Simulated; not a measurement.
# NaLi5Sn4, a composed functional: a self-consistent calculation at fixed positions

Program: an electronic-structure code (development build), plane waves with its own PAW datasets. The cell is strained, with displaced atoms. It was generated, and needn't be a real material.

## Input

Lengths are in Å, energies in eV and positions fractional. Keys for the starting density, mixing and convergence are left out.

```yaml
crystal:
  lattice:
    - [4.705005, 0.026477, -0.03488]
    - [-2.329573, 4.111729, 0.024402]
    - [-2.423159, 1.379797, 10.720057]
  atoms:
    - { symbol: Na, position: [0.493377, 0.495779, 0.495243] }
    - { symbol: Li, position: [0.61163, 0.390394, 0.768232] }
    - { symbol: Li, position: [0.966823, 0.016922, 0.833017] }
    - { symbol: Sn, position: [0.7095, 0.230053, 0.315466] }
    - { symbol: Sn, position: [0.66521, 0.318393, 0.047239] }
    - { symbol: Li, position: [0.778487, 0.185415, 0.545474] }
    - { symbol: Sn, position: [0.187296, 0.775165, 0.633748] }
    - { symbol: Li, position: [0.105304, 0.944444, 0.167781] }
    - { symbol: Sn, position: [0.302278, 0.678163, 0.91435] }
    - { symbol: Li, position: [0.200953, 0.880592, 0.418369] }
kpoints:
  mp_grid: { grid: [5, 5, 2], shift: [0.0, 0.5, 0.0] }
magnetization:
  spin_polarized: false
scf:
  occupations: { method: fermi_dirac, width: 0.0896 }
  lower_state_search: "off"
hamiltonian:
  pseudopotentials: { kind: paw }
  xc:
    exchange: { pbe: { weight: 1.0, kappa: 0.562, mu: 0.1341 } }
    correlation: { pbe: { weight: 1.0, beta: 0.0484 } }
basis:
  ecutwfc: 420
```

## Result

- Free energy: -26313.2895 eV per cell, -2631.3290 eV per atom (its zero depends on the PAW datasets)
- Energy extrapolated to zero smearing: -26313.2465 eV per cell
- Valence electrons: 80
- k-points at the start of the run: 26
- Spin: not polarised

Electrons near each atom are the smooth valence density's integral over a sphere (radii in Å: Na 1.40, Li 1.40, Sn 1.40). The spheres may overlap, only waves up to 11 Å⁻¹ are summed, and the values aren't ionic charges.

| Atom | Electrons |
|---|---|
| Na 1 | 8.45 |
| Li 2 | 2.63 |
| Li 3 | 2.63 |
| Sn 4 | 12.31 |
| Sn 5 | 12.25 |
| Li 6 | 2.95 |
| Sn 7 | 12.36 |
| Li 8 | 2.57 |
| Sn 9 | 12.27 |
| Li 10 | 3.07 |

Long-wave Fourier components of the smooth valence density, as its integral over the cell times exp(-iG·r), in electrons:

| h k l | d, Å | Re | Im |
|---|---|---|---|
| 0 0 1 | 10.699 | -0.88 | 2.57 |
| 0 0 2 | 5.350 | 12.3 | 2.48 |
| 0 1 0 | 4.089 | -8.24 | -1.68 |
| 1 0 0 | 4.068 | -11.3 | -0.20 |
| 1 -1 -1 | 4.042 | -0.47 | 0.25 |
| 0 1 1 | 3.998 | -22.7 | -5.52 |
| 1 0 -1 | 3.989 | -19.8 | -1.61 |
| 1 -1 0 | 3.929 | -23.0 | -11.6 |
| 0 1 -1 | 3.663 | 17.2 | 0.15 |
| 1 -1 -2 | 3.649 | 16.5 | 1.02 |
| 1 0 1 | 3.639 | 16.7 | 5.68 |
| 0 0 3 | 3.567 | 8.84 | 7.72 |
| 1 0 -2 | 3.477 | -8.88 | 2.16 |
| 0 1 2 | 3.476 | -9.31 | 0.36 |

This state isn't known to be the ground state.
